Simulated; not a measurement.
# OH2, a composed functional: a self-consistent calculation at fixed positions

Program: an electronic-structure code (development build), plane waves with its own PAW datasets. The system is an isolated atom, molecule or cluster in a periodic box.

## Input

Lengths are in Å, energies in eV and positions fractional. Keys for the starting density, mixing and convergence are left out.

```yaml
crystal:
  lattice:
    - [9.333118, 0.0, 0.0]
    - [0.0, 8.453058, 0.0]
    - [0.0, 0.0, 9.638465]
  atoms:
    - { symbol: O, position: [0.548868861, 0.495598903, 0.474891042], spin: 1.0 }
    - { symbol: H, position: [0.451131139, 0.514192827, 0.431838549] }
    - { symbol: H, position: [0.527743873, 0.485807173, 0.568161451] }
kpoints:
  mp_grid: { grid: [1, 1, 1], shift: [0, 0, 0] }
magnetization:
  spin_polarized: true
scf:
  occupations: { method: fermi_dirac }
hamiltonian:
  pseudopotentials: { kind: paw }
  xc:
    exchange: pbe
    correlation: pbe
    exx: [{ coeff: 0.286, omega: 0.936 }, { coeff: 0.089 }]
basis:
  ecutwfc: 420
total_charge: 1
```

## Result

- Free energy: -588.5816 eV per cell, -196.1939 eV per atom (its zero depends on the PAW datasets)
- Valence electrons: 7
- k-points at the start of the run: 1
- Spin: collinear
- Total spin moment of the cell: about 1.0 μB

Electrons near each atom are the smooth valence density's integral over a sphere (radii in Å: O 0.95, H 0.66). The spheres may overlap, only waves up to 11 Å⁻¹ are summed, and the values aren't ionic charges. The spin moments are the program's own, from other spheres that don't overlap.

| Atom | Electrons | Spin moment, μB |
|---|---|---|
| O 1 | 5.62 | 0.31 |
| H 2 | 0.88 | -0.01 |
| H 3 | 1.13 | -0.01 |

Long-wave Fourier components of the smooth valence density, as its integral over the cell times exp(-iG·r), in electrons:

| h k l | d, Å | Re | Im |
|---|---|---|---|
| 0 0 1 | 9.639 | -6.63 | -0.90 |
| 1 0 0 | 9.333 | -6.47 | 1.67 |
| 0 1 0 | 8.453 | -6.73 | -0.16 |
| 1 0 1 | 6.705 | 6.30 | -0.78 |
| 1 0 -1 | 6.705 | 5.94 | -2.42 |
| 0 1 1 | 6.355 | 6.39 | 1.02 |
| 0 1 -1 | 6.355 | 6.36 | -0.71 |
| 1 1 0 | 6.265 | 6.29 | -1.46 |
| 1 -1 0 | 6.265 | 6.15 | -1.75 |
| 1 1 1 | 5.253 | -6.14 | 0.60 |
| 1 1 -1 | 5.253 | -5.77 | 2.19 |
| 1 -1 1 | 5.253 | -5.99 | 0.89 |
| 1 -1 -1 | 5.253 | -5.66 | 2.46 |
| 0 0 2 | 4.819 | 5.62 | 1.60 |

This state isn't known to be the ground state.
